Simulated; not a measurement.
# PtF6Zn, a composed functional: a self-consistent calculation at fixed positions

Program: an electronic-structure code (development build), plane waves with its own PAW datasets. The cell is strained, with displaced atoms. It was generated, and needn't be a real material.

## Input

Lengths are in Å, energies in eV and positions fractional. Keys for the starting density, mixing and convergence are left out.

```yaml
crystal:
  lattice:
    - [2.491795, 4.416235, 0.018733]
    - [-2.437779, 4.385048, -0.052544]
    - [0.047928, -2.951818, 4.588878]
  atoms:
    - { symbol: Pt, position: [0.995059, 0.01053, 0.002428] }
    - { symbol: F, position: [0.254189, 0.661299, 0.758416] }
    - { symbol: F, position: [0.879603, 0.235693, 0.728927] }
    - { symbol: F, position: [0.6604, 0.829421, 0.727373] }
    - { symbol: F, position: [0.776454, 0.345373, 0.246636] }
    - { symbol: F, position: [0.120023, 0.777166, 0.24781] }
    - { symbol: F, position: [0.344353, 0.129588, 0.254964] }
    - { symbol: Zn, position: [0.468457, 0.511912, 0.514589] }
kpoints:
  mp_grid: { grid: [4, 5, 4], shift: [0.0, 0.5, 0.0] }
magnetization:
  spin_polarized: false
scf:
  occupations: { method: gaussian, width: 0.2867 }
  lower_state_search: "off"
hamiltonian:
  pseudopotentials: { kind: paw }
  xc: { exchange: r2scan, correlation: pbe }
basis:
  ecutwfc: 500
```

## Result

- Free energy: -20715.7818 eV per cell, -2589.4727 eV per atom (its zero depends on the PAW datasets)
- Energy extrapolated to zero smearing: -20715.7818 eV per cell
- Valence electrons: 72
- k-points at the start of the run: 42
- Spin: not polarised

Electrons near each atom are the smooth valence density's integral over a sphere (radii in Å: Pt 1.40, F 0.96, Zn 1.40). The spheres may overlap, only waves up to 11 Å⁻¹ are summed, and the values aren't ionic charges.

| Atom | Electrons |
|---|---|
| Pt 1 | 18.18 |
| F 2 | 6.92 |
| F 3 | 6.76 |
| F 4 | 6.80 |
| F 5 | 6.91 |
| F 6 | 6.82 |
| F 7 | 6.83 |
| Zn 8 | 12.20 |

Long-wave Fourier components of the smooth valence density, as the integral over the cell of the density times exp(-iG·r), in electrons:

| h k l | d, Å | Re | Im |
|---|---|---|---|
| 0 0 1 | 4.576 | 2.64 | 0.63 |
| 1 1 -1 | 4.200 | 5.04 | -2.05 |
| 1 0 0 | 4.149 | 6.94 | -1.40 |
| 0 1 0 | 4.050 | 5.58 | 0.87 |
| 1 1 0 | 3.691 | 28.2 | -2.16 |
| 0 1 -1 | 3.678 | 28.2 | 1.48 |
| 1 0 -1 | 3.623 | 27.1 | 2.83 |
| 1 1 -2 | 2.717 | 12.5 | 4.39 |
| 1 0 1 | 2.716 | 12.2 | -1.04 |
| 0 1 1 | 2.640 | 9.70 | -3.02 |
| 2 1 -1 | 2.535 | 0.09 | 4.19 |
| 1 2 -1 | 2.507 | 4.42 | -0.14 |
| 1 -1 0 | 2.464 | 5.17 | 2.81 |
| 0 1 -2 | 2.342 | -0.19 | -1.16 |

This state isn't known to be the ground state.
